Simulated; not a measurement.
# Pr6Tl2, a composed functional: a self-consistent calculation at fixed positions

Program: an electronic-structure code (development build), plane waves with its own PAW datasets. The cell is a crystal's, with a point defect. It was generated, and needn't be a real material.

## Input

Lengths are in Å, energies in eV and positions fractional. Keys for the starting density, mixing and convergence are left out.

```yaml
crystal:
  lattice:
    - [4.855657, -0.028751, -5.029761]
    - [0.01189, 5.097258, 0.040642]
    - [4.834772, 0.052532, 5.008877]
  atoms:
    - { symbol: Pr, position: [0.981012, 0.937722, 0.99774] }
    - { symbol: Tl, position: [0.517675, 0.047744, 0.489085] }
    - { symbol: Pr, position: [0.269203, 0.488919, 0.714481] }
    - { symbol: Pr, position: [0.754345, 0.529513, 0.244662] }
    - { symbol: Pr, position: [0.980771, 0.985948, 0.509753] }
    - { symbol: Tl, position: [0.452377, 0.949937, 0.984319] }
    - { symbol: Pr, position: [0.260146, 0.496588, 0.238638] }
    - { symbol: Pr, position: [0.724261, 0.415644, 0.739569] }
kpoints:
  mp_grid: { grid: [3, 4, 3], shift: [0.0, 0.5, 0.5] }
magnetization:
  spin_polarized: false
scf:
  occupations: { method: fermi_dirac, width: 0.0171 }
  lower_state_search: standard
hamiltonian:
  pseudopotentials: { kind: paw }
  xc: { exchange: r2scan, correlation: pbesol }
basis:
  ecutwfc: 500
```

## Result

- Free energy: -64691.4139 eV per cell, -8086.4267 eV per atom (its zero depends on the PAW datasets)
- Energy extrapolated to zero smearing: -64691.3952 eV per cell
- Valence electrons: 104
- k-points at the start of the run: 18
- Spin: not polarised

Electrons near each atom are the smooth valence density's integral over a sphere (radii in Å: Pr 1.40, Tl 1.40). The spheres may overlap, only waves up to 11 Å⁻¹ are summed, and the values aren't ionic charges.

| Atom | Electrons |
|---|---|
| Pr 1 | 10.51 |
| Tl 2 | 11.43 |
| Pr 3 | 10.48 |
| Pr 4 | 10.50 |
| Pr 5 | 10.51 |
| Tl 6 | 11.38 |
| Pr 7 | 10.46 |
| Pr 8 | 10.52 |

Long-wave Fourier components of the smooth valence density, as its integral over the cell times exp(-iG·r), in electrons:

| h k l | d, Å | Re | Im |
|---|---|---|---|
| 1 0 0 | 6.987 | -4.10 | 0.47 |
| 0 0 1 | 6.957 | -2.01 | 0.90 |
| 0 1 0 | 5.097 | 1.59 | 0.68 |
| 1 0 -1 | 5.019 | 0.59 | -1.23 |
| 1 0 1 | 4.845 | 0.89 | -4.84 |
| 0 1 1 | 4.140 | 6.25 | 10.4 |
| 1 -1 0 | 4.133 | -2.01 | -2.99 |
| 1 1 0 | 4.103 | 2.93 | 5.98 |
| 0 1 -1 | 4.083 | -4.60 | 6.29 |
| 1 -1 -1 | 3.605 | -0.16 | 1.35 |
| 1 1 -1 | 3.548 | 0.42 | -13.2 |
| 1 1 1 | 3.520 | -1.01 | -0.68 |
| 1 -1 1 | 3.503 | -0.67 | -3.76 |
| 2 0 0 | 3.493 | 1.57 | 6.71 |

This state isn't known to be the ground state.
